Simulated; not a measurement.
# Se4Cu2Cr2, a composed functional: a self-consistent calculation at fixed positions

Program: an electronic-structure code (development build), plane waves with its own PAW datasets. The cell is a slab in vacuum. It was generated, and needn't be a real material.

## Input

Lengths are in Å, energies in eV and positions fractional. Keys for the starting density, mixing and convergence are left out.

```yaml
crystal:
  lattice:
    - [6.867183, 0.0, 0.0]
    - [-2.248431, -5.028014, 0.0]
    - [0.0, 0.0, 21.51299598]
  atoms:
    - { symbol: Se, position: [0.675369, 0.563175, 0.60488999] }
    - { symbol: Se, position: [0.816346, 0.648088, 0.4293565] }
    - { symbol: Se, position: [0.420442, 0.95949, 0.48361121] }
    - { symbol: Se, position: [0.052782, 0.260842, 0.53970309] }
    - { symbol: Cu, position: [0.340194, 0.146111, 0.57860154] }
    - { symbol: Cu, position: [0.742945, 0.847266, 0.51608576] }
    - { symbol: Cr, position: [0.119418, 0.565591, 0.45623862] }
    - { symbol: Cr, position: [0.523685, 0.244841, 0.39511001] }
kpoints:
  mp_grid: { grid: [3, 4, 1], shift: [0.0, 0.5, 0.0] }
magnetization:
  spin_polarized: false
scf:
  occupations: { method: fermi_dirac }
  lower_state_search: "off"
hamiltonian:
  pseudopotentials: { kind: paw }
  xc:
    exchange: { pbe: { weight: 1.0, kappa: 1.038, mu: 0.1939 } }
    correlation: pbe
efield:
  axis: 3
  dipole_correction: true
  amplitude: 0.041
basis:
  ecutwfc: 420
```

## Result

- Free energy: -41799.6210 eV per cell, -5224.9526 eV per atom (its zero depends on the PAW datasets)
- Energy extrapolated to zero smearing: -41799.2984 eV per cell
- Valence electrons: 130
- k-points at the start of the run: 6
- Spin: not polarised

Electrons near each atom are the smooth valence density's integral over a sphere (radii in Å: Se 1.40, Cu 1.40, Cr 1.40). The spheres may overlap, only waves up to 11 Å⁻¹ are summed, and the values aren't ionic charges.

| Atom | Electrons |
|---|---|
| Se 1 | 14.81 |
| Se 2 | 15.11 |
| Se 3 | 15.12 |
| Se 4 | 14.98 |
| Cu 5 | 18.22 |
| Cu 6 | 18.50 |
| Cr 7 | 13.17 |
| Cr 8 | 12.96 |

Long-wave Fourier components of the smooth valence density, as the integral over the cell of the density times exp(-iG·r), in electrons:

| h k l | d, Å | Re | Im |
|---|---|---|---|
| 0 0 1 | 21.513 | -118 | 3.87 |
| 0 0 2 | 10.757 | 85.5 | -6.38 |
| 0 0 3 | 7.171 | -45.1 | 6.78 |
| 1 0 0 | 6.269 | -13.1 | 10.8 |
| 1 0 1 | 6.019 | 11.5 | -9.92 |
| 1 0 -1 | 6.019 | 7.02 | -7.03 |
| 1 0 2 | 5.416 | -4.51 | 5.69 |
| 1 0 -2 | 5.416 | 4.87 | 0.22 |
| 0 0 4 | 5.378 | 9.43 | -5.14 |
| 1 -1 0 | 5.057 | 13.7 | -24.2 |
| 0 1 0 | 5.028 | 0.91 | -0.49 |
| 1 -1 1 | 4.923 | -13.6 | 31.5 |
| 1 -1 -1 | 4.923 | -8.06 | 3.24 |
| 0 1 1 | 4.896 | 0.90 | 1.16 |

This state isn't known to be the ground state. Spin polarisation was switched off, and a magnetic state may lie much lower.
